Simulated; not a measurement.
# WFeK2O6, PBE with spin-orbit coupling: a self-consistent calculation at fixed positions

Program: an electronic-structure code (development build), plane waves with its own PAW datasets. The cell is a known structure type with other elements put in, at an estimated volume. It was generated, and needn't be a real material.

## Input

Lengths are in Å, energies in eV and positions fractional. Keys for the starting density, mixing and convergence are left out.

```yaml
crystal:
  lattice:
    - [-2.88843, 2.88843, 4.078133]
    - [2.88843, -2.88843, 4.078133]
    - [2.88843, 2.88843, -4.078133]
  atoms:
    - { symbol: W, position: [0.0, 0.0, 0.0] }
    - { symbol: Fe, position: [0.5, 0.5, 0.0] }
    - { symbol: K, position: [0.75, 0.25, 0.5] }
    - { symbol: K, position: [0.25, 0.75, 0.5] }
    - { symbol: O, position: [0.24, 0.238, 0.478] }
    - { symbol: O, position: [0.238, 0.76, 0.998] }
    - { symbol: O, position: [0.76, 0.762, 0.522] }
    - { symbol: O, position: [0.762, 0.24, 0.002] }
    - { symbol: O, position: [0.236, 0.236, 0.0] }
    - { symbol: O, position: [0.764, 0.764, 0.0] }
kpoints:
  mp_grid: { grid: [4, 4, 5], shift: [0.5, 0.5, 0.0] }
magnetization:
  noncollinear: true
  spin_orbit: true
scf:
  occupations: { method: cold, width: 0.2243 }
hamiltonian:
  pseudopotentials: { kind: paw_fr }
  xc: pbe
basis:
  ecutwfc: 420
```

## Result

- Free energy: -21370.7845 eV per cell, -2137.0785 eV per atom (its zero depends on the PAW datasets)
- Energy extrapolated to zero smearing: -21370.7844 eV per cell
- Valence electrons: 84
- k-points at the start of the run: 40
- Spin: spinor wavefunctions, with every site's spin moment under 0.01 μB

Electrons near each atom are the smooth valence density's integral over a sphere (radii in Å: W 1.40, Fe 1.40, K 1.40, O 0.95). The spheres may overlap, only waves up to 11 Å⁻¹ are summed, and the values aren't ionic charges.

| Atom | Electrons |
|---|---|
| W 1 | 13.22 |
| Fe 2 | 15.28 |
| K 3 | 7.88 |
| K 4 | 7.88 |
| O 5 | 5.61 |
| O 6 | 5.61 |
| O 7 | 5.61 |
| O 8 | 5.61 |
| O 9 | 5.63 |
| O 10 | 5.63 |

Long-wave Fourier components of the smooth valence density, as its integral over the cell times exp(-iG·r), in electrons:

| h k l | d, Å | Re | Im |
|---|---|---|---|
| 0 1 0 | 4.714 | -0.88 | 0.00 |
| 0 1 -1 | 4.714 | -0.88 | 0.00 |
| 1 0 0 | 4.714 | -0.88 | 0.00 |
| 1 0 -1 | 4.714 | -0.88 | 0.00 |
| 0 0 1 | 4.085 | 19.9 | 0.00 |
| 1 -1 0 | 4.085 | 19.9 | 0.00 |
| 1 1 -1 | 4.078 | 19.9 | 0.00 |
| 1 -1 1 | 2.888 | 18.9 | 0.00 |
| 1 -1 -1 | 2.888 | 18.9 | 0.00 |
| 0 2 -1 | 2.886 | 19.0 | 0.00 |
| 1 1 0 | 2.886 | 19.0 | 0.00 |
| 1 1 -2 | 2.886 | 19.0 | 0.00 |
| 2 0 -1 | 2.886 | 19.0 | 0.00 |
| 0 1 1 | 2.463 | -4.97 | 0.00 |

A later search on this cell and these settings reached a state 139 meV per atom lower, so the state above isn't the ground state.
